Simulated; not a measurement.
# LaCuB3, a composed functional: a self-consistent calculation at fixed positions

Program: an electronic-structure code (development build), plane waves with its own PAW datasets. The cell is a known structure type with other elements put in, at an estimated volume. It was generated, and needn't be a real material.

## Input

Lengths are in Å, energies in eV and positions fractional. Keys for the starting density, mixing and convergence are left out.

```yaml
crystal:
  lattice:
    - [0.0, 3.73845028, 0.0]
    - [3.73845028, 0.0, 0.0]
    - [1.86922514, 1.86922514, -4.55915218]
  atoms:
    - { symbol: La, position: [0.1336, 0.1336, 0.7328], spin: 0.0 }
    - { symbol: Cu, position: [0.5204, 0.5204, 0.9592], spin: 1.0 }
    - { symbol: B, position: [0.8827, 0.3827, 0.2346], spin: 0.0 }
    - { symbol: B, position: [0.3827, 0.8827, 0.2346], spin: 0.0 }
    - { symbol: B, position: [0.7515, 0.7515, 0.497], spin: 0.0 }
kpoints:
  mp_grid: { grid: [3, 3, 2], shift: [0, 0, 0] }
magnetization:
  spin_polarized: true
scf:
  occupations: { method: cold, width: 0.0645 }
hamiltonian:
  pseudopotentials: { kind: paw }
  xc:
    exchange: hjs_pbesol
    correlation: pbesol
    exx: { coeff: 0.32, omega: 0.279 }
basis:
  ecutwfc: 420
```

## Result

The hybrid ran on the mesh above. Its free energy and density were then corrected to a 5×5×4 mesh, by adding the change that a PBEsol run showed between the two meshes.

- Free energy: -13258.1050 eV per cell, -2651.6210 eV per atom (its zero depends on the PAW datasets)
- Valence electrons: 39
- Spin: collinear
- Total spin moment of the cell: about -0.5 μB

Electrons near each atom are the smooth valence density's integral over a sphere (radii in Å: La 1.40, Cu 1.40, B 1.15). The spheres may overlap, only waves up to 11 Å⁻¹ are summed, and the values aren't ionic charges. The spin moments are the program's own, from other spheres that don't overlap.

| Atom | Electrons | Spin moment, μB |
|---|---|---|
| La 1 | 8.33 | -0.04 |
| Cu 2 | 19.23 | -0.07 |
| B 3 | 2.43 | -0.06 |
| B 4 | 2.43 | -0.08 |
| B 5 | 2.58 | -0.03 |

Long-wave Fourier components of the smooth valence density, as its integral over the cell times exp(-iG·r), in electrons:

| h k l | d, Å | Re | Im |
|---|---|---|---|
| 0 0 1 | 4.559 | 13.8 | 6.93 |
| 0 1 0 | 3.459 | -12.0 | -0.09 |
| 0 1 1 | 3.459 | -12.0 | 0.08 |
| 1 0 0 | 3.459 | -12.0 | -0.09 |
| 1 0 1 | 3.459 | -12.0 | 0.08 |
| 1 1 1 | 2.643 | 15.7 | -0.01 |
| 1 -1 0 | 2.643 | 15.7 | 0.00 |
| 0 1 2 | 2.358 | -13.8 | -2.67 |
| 0 1 -1 | 2.358 | -13.7 | 2.67 |
| 1 0 2 | 2.358 | -13.7 | -2.67 |
| 1 0 -1 | 2.358 | -13.7 | 2.67 |
| 1 1 0 | 2.287 | 11.0 | -6.72 |
| 1 -1 1 | 2.287 | 11.0 | 6.71 |
| 1 -1 -1 | 2.287 | 11.0 | -6.72 |

This state isn't known to be the ground state.
